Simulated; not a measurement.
# S2CuO2, r2SCAN with spin-orbit coupling: a self-consistent calculation at fixed positions

Program: an electronic-structure code (development build), plane waves with its own PAW datasets. The cell is a known structure type with other elements put in, at an estimated volume. It was generated, and needn't be a real material.

## Input

Lengths are in Å, energies in eV and positions fractional. Keys for the starting density, mixing and convergence are left out.

```yaml
crystal:
  lattice:
    - [0.0, 3.12683, 0.0]
    - [3.999271, 0.0, 0.0]
    - [1.999635, 1.563415, -5.129491]
  atoms:
    - { symbol: S, position: [0.2869, 0.7869, 0.4262] }
    - { symbol: S, position: [0.7131, 0.2131, 0.5738] }
    - { symbol: Cu, position: [0.0, 0.5, 0.0], spin: 1, spin_axis: [0.34939, 0.27317, -0.89627] }
    - { symbol: O, position: [0.3578, 0.3578, 0.2844] }
    - { symbol: O, position: [0.6422, 0.6422, 0.7156] }
kpoints:
  mp_grid: { grid: [6, 5, 4], shift: [0.5, 0.5, 0.5] }
magnetization:
  noncollinear: true
  spin_orbit: true
scf:
  occupations: { method: gaussian, width: 0.0541 }
hamiltonian:
  pseudopotentials: { kind: paw_fr }
  xc: r2scan
basis:
  ecutwfc: 500
```

## Result

- Free energy: -9566.2218 eV per cell, -1913.2444 eV per atom (its zero depends on the PAW datasets)
- Energy extrapolated to zero smearing: -9566.2195 eV per cell
- Valence electrons: 43
- k-points at the start of the run: 60
- Spin: spinor wavefunctions
- Total spin moment of the cell: about (-0.2, -0.1, 0.5) μB

Electrons near each atom are the smooth valence density's integral over a sphere (radii in Å: S 1.32, Cu 1.40, O 0.95). The spheres may overlap, only waves up to 11 Å⁻¹ are summed, and the values aren't ionic charges. The spin moments are the program's own, under a smooth weight round each atom that overlaps its neighbours', so an atom can show some of a neighbour's spin and they needn't add up to the total.

| Atom | Electrons | Spin moment (x, y, z), μB |
|---|---|---|
| S 1 | 5.17 | -0.05, -0.04, 0.14 |
| S 2 | 5.17 | -0.05, -0.04, 0.14 |
| Cu 3 | 18.29 | 0.01, 0.01, -0.03 |
| O 4 | 5.57 | -0.03, -0.03, 0.09 |
| O 5 | 5.57 | -0.03, -0.03, 0.09 |

Long-wave Fourier components of the smooth valence density, as its integral over the cell times exp(-iG·r), in electrons:

| h k l | d, Å | Re | Im |
|---|---|---|---|
| 0 0 1 | 5.130 | 6.96 | 0.00 |
| 0 1 0 | 3.726 | -20.3 | 0.00 |
| 0 1 1 | 3.726 | -20.3 | 0.00 |
| 1 0 0 | 2.991 | 7.92 | 0.00 |
| 1 0 1 | 2.991 | 7.92 | 0.00 |
| 0 1 -1 | 2.599 | -9.01 | 0.00 |
| 0 1 2 | 2.599 | -9.01 | 0.00 |
| 0 0 2 | 2.565 | 8.42 | 0.00 |
| 1 1 1 | 2.463 | -8.87 | 0.00 |
| 1 -1 0 | 2.463 | -8.87 | 0.00 |
| 1 0 2 | 2.308 | 20.6 | 0.00 |
| 1 0 -1 | 2.308 | 20.6 | 0.00 |
| 1 1 0 | 2.220 | -11.7 | 0.00 |
| 1 -1 1 | 2.220 | -11.7 | 0.00 |

This state isn't known to be the ground state.
